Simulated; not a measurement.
# Sn2As4Zn2, PBEsol: a self-consistent calculation at fixed positions

Program: an electronic-structure code (development build), plane waves with its own PAW datasets. The cell matches entry 2310651 of the Crystallography Open Database, at 1.029 times its volume per atom.

## Input

Lengths are in Å, energies in eV and positions fractional. Keys for the starting density, mixing and convergence are left out.

```yaml
crystal:
  lattice:
    - [0.0, 5.907777, 0.0]
    - [5.907777, 0.0, 0.0]
    - [2.953888, 2.953888, -5.907777]
  atoms:
    - { symbol: Sn, position: [0.5, 0.5, 0.0] }
    - { symbol: Sn, position: [0.25, 0.75, 0.5] }
    - { symbol: As, position: [0.375, 0.362, 0.75] }
    - { symbol: As, position: [0.638, 0.125, 0.25] }
    - { symbol: As, position: [0.875, 0.888, 0.75] }
    - { symbol: As, position: [0.112, 0.625, 0.25] }
    - { symbol: Zn, position: [0.0, 0.0, 0.0] }
    - { symbol: Zn, position: [0.75, 0.25, 0.5] }
kpoints:
  mp_grid: { grid: [4, 4, 3], shift: [0.0, 0.0, 0.5] }
magnetization:
  spin_polarized: false
scf:
  occupations: { method: methfessel_paxton, width: 0.0149 }
  lower_state_search: "off"
hamiltonian:
  pseudopotentials: { kind: paw }
  xc: pbesol
basis:
  ecutwfc: 420
```

## Result

- Free energy: -37714.5190 eV per cell, -4714.3149 eV per atom (its zero depends on the PAW datasets)
- Energy extrapolated to zero smearing: -37714.5190 eV per cell
- Valence electrons: 112
- k-points at the start of the run: 17
- Spin: not polarised

Electrons near each atom are the smooth valence density's integral over a sphere (radii in Å: Sn 1.40, As 1.40, Zn 1.40). The spheres may overlap, only waves up to 11 Å⁻¹ are summed, and the values aren't ionic charges.

| Atom | Electrons |
|---|---|
| Sn 1 | 12.35 |
| Sn 2 | 12.35 |
| As 3 | 14.14 |
| As 4 | 14.14 |
| As 5 | 14.14 |
| As 6 | 14.14 |
| Zn 7 | 11.28 |
| Zn 8 | 11.28 |

Long-wave Fourier components of the smooth valence density, as its integral over the cell times exp(-iG·r), in electrons:

| h k l | d, Å | Re | Im |
|---|---|---|---|
| 1 0 1 | 5.284 | 0.64 | -0.64 |
| 0 1 0 | 5.284 | 0.64 | -0.64 |
| 0 1 1 | 5.284 | 0.64 | 0.64 |
| 1 0 0 | 5.284 | 0.64 | 0.64 |
| 1 1 0 | 3.411 | 35.9 | 43.4 |
| 1 1 2 | 3.411 | 35.9 | -43.4 |
| 1 -1 1 | 3.411 | 35.9 | 43.4 |
| 1 -1 -1 | 3.411 | 35.9 | -43.4 |
| 1 0 2 | 3.277 | -1.08 | -1.08 |
| 0 1 2 | 3.277 | -1.08 | 1.08 |
| 0 1 -1 | 3.277 | -1.08 | -1.08 |
| 1 0 -1 | 3.277 | -1.08 | 1.08 |
| 0 0 2 | 2.954 | -7.07 | 0.00 |
| 0 2 1 | 2.954 | -6.82 | 0.00 |

This state isn't known to be the ground state.
